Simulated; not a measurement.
# H6Cs2Be2, PBE: a self-consistent calculation at fixed positions

Program: an electronic-structure code (development build), plane waves with its own PAW datasets. The cell is strained, with displaced atoms. It was generated, and needn't be a real material.

## Input

Lengths are in Å, energies in eV and positions fractional. Keys for the starting density, mixing and convergence are left out.

```yaml
crystal:
  lattice:
    - [5.206428, 0.028333, 0.008952]
    - [0.032997, 6.052899, 0.03377]
    - [-2.459265, 0.029, 7.472245]
  atoms:
    - { symbol: H, position: [0.898617, 0.245368, 0.636652] }
    - { symbol: H, position: [0.091938, 0.751336, 0.361468] }
    - { symbol: Cs, position: [0.185442, 0.750282, 0.769958] }
    - { symbol: Cs, position: [0.814056, 0.247194, 0.230975] }
    - { symbol: H, position: [0.693806, 0.451847, 0.825265] }
    - { symbol: H, position: [0.299604, 0.950437, 0.17104] }
    - { symbol: H, position: [0.305812, 0.550915, 0.177106] }
    - { symbol: H, position: [0.699709, 0.048785, 0.830264] }
    - { symbol: Be, position: [0.758021, 0.250475, 0.762938] }
    - { symbol: Be, position: [0.236481, 0.753709, 0.236032] }
kpoints:
  mp_grid: { grid: [4, 3, 3], shift: [0.5, 0.0, 0.5] }
magnetization:
  spin_polarized: false
scf:
  occupations: { method: fermi_dirac }
  lower_state_search: "off"
hamiltonian:
  pseudopotentials: { kind: paw }
  xc: pbe
basis:
  ecutwfc: 420
```

## Result

- Free energy: -11623.4311 eV per cell, -1162.3431 eV per atom (its zero depends on the PAW datasets)
- Energy extrapolated to zero smearing: -11623.4311 eV per cell
- Valence electrons: 28
- k-points at the start of the run: 18
- Spin: not polarised

Electrons near each atom are the smooth valence density's integral over a sphere (radii in Å: H 0.66, Cs 1.40, Be 1.31). The spheres may overlap, only waves up to 11 Å⁻¹ are summed, and the values aren't ionic charges.

| Atom | Electrons |
|---|---|
| H 1 | 0.70 |
| H 2 | 0.69 |
| Cs 3 | 6.68 |
| Cs 4 | 6.68 |
| H 5 | 0.70 |
| H 6 | 0.71 |
| H 7 | 0.70 |
| H 8 | 0.70 |
| Be 9 | 2.26 |
| Be 10 | 2.27 |

Long-wave Fourier components of the smooth valence density, as its integral over the cell times exp(-iG·r), in electrons:

| h k l | d, Å | Re | Im |
|---|---|---|---|
| 0 0 1 | 7.476 | 2.65 | -0.03 |
| 0 1 0 | 6.052 | 0.19 | 0.02 |
| 1 0 0 | 4.948 | 5.06 | 0.06 |
| 1 0 -1 | 4.884 | -4.93 | 0.00 |
| 0 1 1 | 4.730 | -6.06 | -0.05 |
| 0 1 -1 | 4.678 | 6.10 | 0.15 |
| 1 1 0 | 3.857 | 12.4 | 0.12 |
| 1 1 -1 | 3.813 | 3.40 | 0.01 |
| 1 -1 0 | 3.805 | -11.9 | -0.02 |
| 1 -1 -1 | 3.789 | -3.48 | 0.02 |
| 0 0 2 | 3.738 | -12.6 | 0.06 |
| 1 0 1 | 3.638 | 0.77 | -0.10 |
| 1 0 -2 | 3.563 | -2.54 | -0.01 |
| 0 1 2 | 3.196 | -2.20 | -0.08 |

This state isn't known to be the ground state.
